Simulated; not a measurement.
# VSe2Sr, revPBE: a self-consistent calculation at fixed positions

Program: an electronic-structure code (development build), plane waves with its own PAW datasets. The cell is a known structure type with other elements put in, at an estimated volume. It was generated, and needn't be a real material.

## Input

Lengths are in Å, energies in eV and positions fractional. Keys for the starting density, mixing and convergence are left out.

```yaml
crystal:
  lattice:
    - [1.80003, 3.117742, 0.0]
    - [-1.80003, 3.117742, 0.0]
    - [0.0, -2.078491, 7.538683]
  atoms:
    - { symbol: V, position: [0.0, 0.0, 0.0] }
    - { symbol: Se, position: [0.61, 0.61, 0.83] }
    - { symbol: Sr, position: [0.83, 0.83, 0.49] }
    - { symbol: Se, position: [0.4, 0.4, 0.2] }
kpoints:
  mp_grid: { grid: [6, 6, 3], shift: [0.0, 0.0, 0.0] }
magnetization:
  spin_polarized: false
scf:
  occupations: { method: fermi_dirac }
  lower_state_search: "off"
hamiltonian:
  pseudopotentials: { kind: paw }
  xc: revpbe
basis:
  ecutwfc: 420
```

## Result

- Free energy: -17414.3217 eV per cell, -4353.5804 eV per atom (its zero depends on the PAW datasets)
- Energy extrapolated to zero smearing: -17414.2444 eV per cell
- Valence electrons: 55
- k-points at the start of the run: 34
- Spin: not polarised

Electrons near each atom are the smooth valence density's integral over a sphere (radii in Å: V 1.40, Se 1.40, Sr 1.40). The spheres may overlap, only waves up to 11 Å⁻¹ are summed, and the values aren't ionic charges.

| Atom | Electrons |
|---|---|
| V 1 | 12.32 |
| Se 2 | 15.28 |
| Sr 3 | 8.15 |
| Se 4 | 15.25 |

Long-wave Fourier components of the smooth valence density, as its integral over the cell times exp(-iG·r), in electrons:

| h k l | d, Å | Re | Im |
|---|---|---|---|
| 0 0 1 | 7.539 | 15.3 | -1.66 |
| 0 0 2 | 3.769 | -1.40 | 3.97 |
| 0 1 0 | 3.088 | -6.78 | 4.77 |
| 1 0 0 | 3.088 | -6.78 | 4.77 |
| 1 1 -1 | 3.088 | -6.78 | -4.77 |
| 0 1 -1 | 3.006 | 11.4 | -3.61 |
| 1 0 -1 | 3.006 | 11.4 | -3.61 |
| 1 1 0 | 3.006 | 11.4 | 3.61 |
| 0 1 1 | 2.730 | -11.7 | -1.46 |
| 1 1 -2 | 2.730 | -11.7 | 1.46 |
| 1 0 1 | 2.730 | -11.7 | -1.46 |
| 0 1 -2 | 2.567 | 28.5 | 6.06 |
| 1 1 1 | 2.567 | 28.5 | -6.06 |
| 1 0 -2 | 2.567 | 28.5 | 6.06 |

This state isn't known to be the ground state.
